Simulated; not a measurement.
# S6B2Cs2Na4, r2SCAN: a self-consistent calculation at fixed positions

Program: an electronic-structure code (development build), plane waves with its own PAW datasets. The cell is a known structure type with other elements put in, at an estimated volume. It was generated, and needn't be a real material.

## Input

Lengths are in Å, energies in eV and positions fractional. Keys for the starting density, mixing and convergence are left out.

```yaml
crystal:
  lattice:
    - [6.925072, 0.0, 0.0]
    - [0.0, 6.409172, 0.0]
    - [0.0, 0.0, 6.192684]
  atoms:
    - { symbol: S, position: [0.25, 0.9556, 0.6512] }
    - { symbol: S, position: [0.25, 0.5444, 0.6512] }
    - { symbol: S, position: [0.75, 0.0444, 0.3488] }
    - { symbol: S, position: [0.75, 0.4556, 0.3488] }
    - { symbol: B, position: [0.25, 0.75, 0.7817] }
    - { symbol: B, position: [0.75, 0.25, 0.2183] }
    - { symbol: S, position: [0.25, 0.75, 0.0279] }
    - { symbol: S, position: [0.75, 0.25, 0.9721] }
    - { symbol: Cs, position: [0.75, 0.75, 0.8694] }
    - { symbol: Cs, position: [0.25, 0.25, 0.1306] }
    - { symbol: Na, position: [0.482, 0.75, 0.3581] }
    - { symbol: Na, position: [0.018, 0.75, 0.3581] }
    - { symbol: Na, position: [0.982, 0.25, 0.6419] }
    - { symbol: Na, position: [0.518, 0.25, 0.6419] }
kpoints:
  mp_grid: { grid: [3, 3, 3], shift: [0.0, 0.0, 0.0] }
magnetization:
  spin_polarized: false
scf:
  occupations: { method: gaussian, width: 0.039 }
  lower_state_search: "off"
hamiltonian:
  pseudopotentials: { kind: paw }
  xc: r2scan
basis:
  ecutwfc: 500
```

## Result

- Free energy: -23080.8283 eV per cell, -1648.6306 eV per atom (its zero depends on the PAW datasets)
- Energy extrapolated to zero smearing: -23080.8283 eV per cell
- Valence electrons: 96
- k-points at the start of the run: 8
- Spin: not polarised

Electrons near each atom are the smooth valence density's integral over a sphere (radii in Å: S 1.32, B 1.15, Cs 1.40, Na 1.40). The spheres may overlap, only waves up to 11 Å⁻¹ are summed, and the values aren't ionic charges.

| Atom | Electrons |
|---|---|
| S 1 | 5.98 |
| S 2 | 5.98 |
| S 3 | 5.98 |
| S 4 | 5.98 |
| B 5 | 4.93 |
| B 6 | 4.93 |
| S 7 | 6.00 |
| S 8 | 6.00 |
| Cs 9 | 6.72 |
| Cs 10 | 6.72 |
| Na 11 | 8.44 |
| Na 12 | 8.44 |
| Na 13 | 8.44 |
| Na 14 | 8.44 |

Long-wave Fourier components of the smooth valence density, as its integral over the cell times exp(-iG·r), in electrons:

| h k l | d, Å | Re | Im |
|---|---|---|---|
| 0 0 1 | 6.193 | -12.1 | 0.00 |
| 1 1 0 | 4.704 | 10.5 | 0.00 |
| 1 -1 0 | 4.704 | -10.5 | 0.00 |
| 1 0 1 | 4.616 | 6.23 | 0.00 |
| 1 0 -1 | 4.616 | -6.23 | 0.00 |
| 0 1 1 | 4.454 | 9.78 | 0.00 |
| 0 1 -1 | 4.454 | -9.78 | 0.00 |
| 1 1 1 | 3.746 | -2.40 | 0.00 |
| 1 1 -1 | 3.746 | -2.40 | 0.00 |
| 1 -1 1 | 3.746 | 2.40 | 0.00 |
| 1 -1 -1 | 3.746 | 2.40 | 0.00 |
| 2 0 0 | 3.462 | -4.07 | 0.00 |
| 0 2 0 | 3.205 | -32.5 | 0.00 |
| 0 0 2 | 3.096 | -7.11 | 0.00 |

This state isn't known to be the ground state.
